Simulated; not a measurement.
# TmMn6Ge6, r2SCAN: a self-consistent calculation at fixed positions

Program: an electronic-structure code (development build), plane waves with its own PAW datasets. The cell matches entry 1006093 of the Crystallography Open Database, at 0.975 times its volume per atom.

## Input

Lengths are in Å, energies in eV and positions fractional. Keys for the starting density, mixing and convergence are left out.

```yaml
crystal:
  lattice:
    - [5.16770484, 0.0, 0.0]
    - [-2.58385242, 4.47536528, 0.0]
    - [0.0, 0.0, 8.07207198]
  atoms:
    - { symbol: Tm, position: [0.0, 0.0, 0.0] }
    - { symbol: Mn, position: [0.5, 0.0, 0.249] }
    - { symbol: Mn, position: [0.5, 0.5, 0.249] }
    - { symbol: Mn, position: [0.0, 0.5, 0.249] }
    - { symbol: Mn, position: [0.0, 0.5, 0.751] }
    - { symbol: Mn, position: [0.5, 0.5, 0.751] }
    - { symbol: Mn, position: [0.5, 0.0, 0.751] }
    - { symbol: Ge, position: [0.3333, 0.6667, 0.5] }
    - { symbol: Ge, position: [0.6666, 0.3333, 0.5] }
    - { symbol: Ge, position: [0.3333, 0.6667, 0.0] }
    - { symbol: Ge, position: [0.6666, 0.3333, 0.0] }
    - { symbol: Ge, position: [0.0, 0.0, 0.3487] }
    - { symbol: Ge, position: [0.0, 0.0, 0.6513] }
kpoints:
  mp_grid: { grid: [4, 4, 3], shift: [0.0, 0.0, 0.5] }
magnetization:
  spin_polarized: false
scf:
  occupations: { method: fermi_dirac }
  lower_state_search: standard
hamiltonian:
  pseudopotentials: { kind: paw }
  xc: r2scan
basis:
  ecutwfc: 500
```

## Result

- Free energy: -62162.4046 eV per cell, -4781.7234 eV per atom (its zero depends on the PAW datasets)
- Energy extrapolated to zero smearing: -62161.9566 eV per cell
- Valence electrons: 197
- k-points at the start of the run: 14
- Spin: not polarised

Electrons near each atom are the smooth valence density's integral over a sphere (radii in Å: Tm 1.40, Mn 1.40, Ge 1.40). The spheres may overlap, only waves up to 11 Å⁻¹ are summed, and the values aren't ionic charges.

| Atom | Electrons |
|---|---|
| Tm 1 | 20.99 |
| Mn 2 | 14.88 |
| Mn 3 | 14.88 |
| Mn 4 | 14.88 |
| Mn 5 | 14.88 |
| Mn 6 | 14.88 |
| Mn 7 | 14.88 |
| Ge 8 | 13.15 |
| Ge 9 | 13.15 |
| Ge 10 | 13.33 |
| Ge 11 | 13.33 |
| Ge 12 | 13.10 |
| Ge 13 | 13.10 |

Long-wave Fourier components of the smooth valence density, as its integral over the cell times exp(-iG·r), in electrons:

| h k l | d, Å | Re | Im |
|---|---|---|---|
| 0 0 1 | 8.072 | 6.82 | 0.00 |
| 0 1 0 | 4.475 | -6.19 | 0.00 |
| 1 0 0 | 4.475 | -6.21 | -0.01 |
| 1 -1 0 | 4.475 | -6.21 | -0.01 |
| 0 0 2 | 4.036 | -17.2 | 0.00 |
| 0 1 1 | 3.914 | 5.01 | 0.00 |
| 0 1 -1 | 3.914 | 5.01 | 0.00 |
| 1 0 1 | 3.914 | 5.01 | 0.00 |
| 1 0 -1 | 3.914 | 5.01 | 0.00 |
| 1 -1 1 | 3.914 | 5.01 | 0.00 |
| 1 -1 -1 | 3.914 | 5.01 | 0.00 |
| 0 1 2 | 2.997 | 11.0 | 0.00 |
| 0 1 -2 | 2.997 | 11.0 | 0.00 |
| 1 0 2 | 2.997 | 11.0 | -0.01 |

This state isn't known to be the ground state.
